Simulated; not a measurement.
# Al2F2Cl2, a composed functional: a self-consistent calculation at fixed positions

Program: an electronic-structure code (development build), plane waves with its own PAW datasets. The cell is a known structure type with other elements put in, at an estimated volume. It was generated, and needn't be a real material.

## Input

Lengths are in Å, energies in eV and positions fractional. Keys for the starting density, mixing and convergence are left out.

```yaml
crystal:
  lattice:
    - [3.921206, 0.0, 0.0]
    - [0.0, 3.921206, 0.0]
    - [0.0, 0.0, 6.447559]
  atoms:
    - { symbol: Al, position: [0.25, 0.25, 0.2049] }
    - { symbol: Al, position: [0.75, 0.75, 0.7951] }
    - { symbol: F, position: [0.75, 0.25, 0.0] }
    - { symbol: F, position: [0.25, 0.75, 0.0] }
    - { symbol: Cl, position: [0.25, 0.25, 0.6472] }
    - { symbol: Cl, position: [0.75, 0.75, 0.3528] }
kpoints:
  mp_grid: { grid: [3, 3, 2], shift: [0, 0, 0] }
magnetization:
  spin_polarized: false
scf:
  occupations: { method: fermi_dirac }
hamiltonian:
  pseudopotentials: { kind: paw }
  xc:
    exchange: pbe
    correlation: pbe
    exx: [{ coeff: 0.184, omega: 0.588 }, { coeff: 0.107 }]
basis:
  ecutwfc: 420
```

## Result

The hybrid ran on the mesh above. Its free energy and density were then corrected to a 5×5×3 mesh, by adding the change that a PBE run showed between the two meshes.

- Free energy: -4853.7824 eV per cell, -808.9637 eV per atom (its zero depends on the PAW datasets)
- Valence electrons: 34
- k-points at the start of the run: 6
- Spin: not polarised

Electrons near each atom are the smooth valence density's integral over a sphere (radii in Å: Al 1.40, F 0.96, Cl 1.28). The spheres may overlap, only waves up to 11 Å⁻¹ are summed, and the values aren't ionic charges.

| Atom | Electrons |
|---|---|
| Al 1 | 1.47 |
| Al 2 | 1.47 |
| F 3 | 6.69 |
| F 4 | 6.69 |
| Cl 5 | 6.18 |
| Cl 6 | 6.18 |

Long-wave Fourier components of the smooth valence density, as its integral over the cell times exp(-iG·r), in electrons:

| h k l | d, Å | Re | Im |
|---|---|---|---|
| 0 0 1 | 6.448 | 7.04 | 0.00 |
| 0 1 1 | 3.350 | 5.35 | 0.00 |
| 0 1 -1 | 3.350 | -5.35 | 0.00 |
| 1 0 1 | 3.350 | 5.35 | 0.00 |
| 1 0 -1 | 3.350 | -5.35 | 0.00 |
| 0 0 2 | 3.224 | 8.29 | 0.00 |
| 1 1 0 | 2.773 | 3.83 | 0.00 |
| 1 -1 0 | 2.773 | -3.83 | 0.00 |
| 1 1 1 | 2.547 | 13.1 | 0.00 |
| 1 1 -1 | 2.547 | 13.1 | 0.00 |
| 1 -1 1 | 2.547 | -13.1 | 0.00 |
| 1 -1 -1 | 2.547 | -13.1 | 0.00 |
| 0 1 2 | 2.490 | -4.87 | 0.00 |
| 0 1 -2 | 2.490 | 4.87 | 0.00 |

This state isn't known to be the ground state.
